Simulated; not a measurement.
# Se2Zr2Ti2, a composed functional: a self-consistent calculation at fixed positions

Program: an electronic-structure code (development build), plane waves with its own PAW datasets. The cell is a known structure type with other elements put in, at an estimated volume. It was generated, and needn't be a real material.

## Input

Lengths are in Å, energies in eV and positions fractional. Keys for the starting density, mixing and convergence are left out.

```yaml
crystal:
  lattice:
    - [4.03961123, 0.0, 0.0]
    - [0.0, 4.03961123, 0.0]
    - [0.0, 0.0, 6.71954911]
  atoms:
    - { symbol: Se, position: [0.25, 0.25, 0.723], spin: 0.0 }
    - { symbol: Se, position: [0.75, 0.75, 0.277], spin: 0.0 }
    - { symbol: Zr, position: [0.25, 0.25, 0.151], spin: 0.0 }
    - { symbol: Zr, position: [0.75, 0.75, 0.849], spin: 0.0 }
    - { symbol: Ti, position: [0.75, 0.25, 0.5], spin: 1.0 }
    - { symbol: Ti, position: [0.25, 0.75, 0.5], spin: 1.0 }
kpoints:
  mp_grid: { grid: [5, 5, 3], shift: [0, 0, 0] }
magnetization:
  spin_polarized: true
scf:
  occupations: { method: fermi_dirac }
hamiltonian:
  pseudopotentials: { kind: paw }
  xc:
    exchange: pbe
    correlation: pbe
    exx: { coeff: 0.218, omega: 0.136 }
basis:
  ecutwfc: 420
```

## Result

- Free energy: -24314.3920 eV per cell, -4052.3987 eV per atom (its zero depends on the PAW datasets)
- Energy extrapolated to zero smearing: -24314.3436 eV per cell
- Valence electrons: 80
- k-points at the start of the run: 12
- Spin: collinear, with every site's spin moment under 0.01 μB

Electrons near each atom are the smooth valence density's integral over a sphere (radii in Å: Se 1.40, Zr 1.40, Ti 1.40). The spheres may overlap, only waves up to 11 Å⁻¹ are summed, and the values aren't ionic charges.

| Atom | Electrons |
|---|---|
| Se 1 | 15.41 |
| Se 2 | 15.41 |
| Zr 3 | 9.94 |
| Zr 4 | 9.94 |
| Ti 5 | 11.32 |
| Ti 6 | 11.32 |

Long-wave Fourier components of the smooth valence density, as its integral over the cell times exp(-iG·r), in electrons:

| h k l | d, Å | Re | Im |
|---|---|---|---|
| 0 0 1 | 6.720 | -14.5 | 0.00 |
| 0 1 1 | 3.462 | 12.0 | 0.00 |
| 0 1 -1 | 3.462 | -12.0 | 0.00 |
| 1 0 1 | 3.462 | 12.0 | 0.00 |
| 1 0 -1 | 3.462 | -12.0 | 0.00 |
| 0 0 2 | 3.360 | -10.0 | 0.00 |
| 1 1 0 | 2.856 | -18.1 | 0.00 |
| 1 -1 0 | 2.856 | 18.1 | 0.00 |
| 1 1 1 | 2.629 | -15.4 | 0.00 |
| 1 1 -1 | 2.629 | -15.4 | 0.00 |
| 1 -1 1 | 2.629 | 15.4 | 0.00 |
| 1 -1 -1 | 2.629 | 15.4 | 0.00 |
| 0 1 2 | 2.583 | -15.5 | 0.00 |
| 0 1 -2 | 2.583 | 15.5 | 0.00 |

This state isn't known to be the ground state.
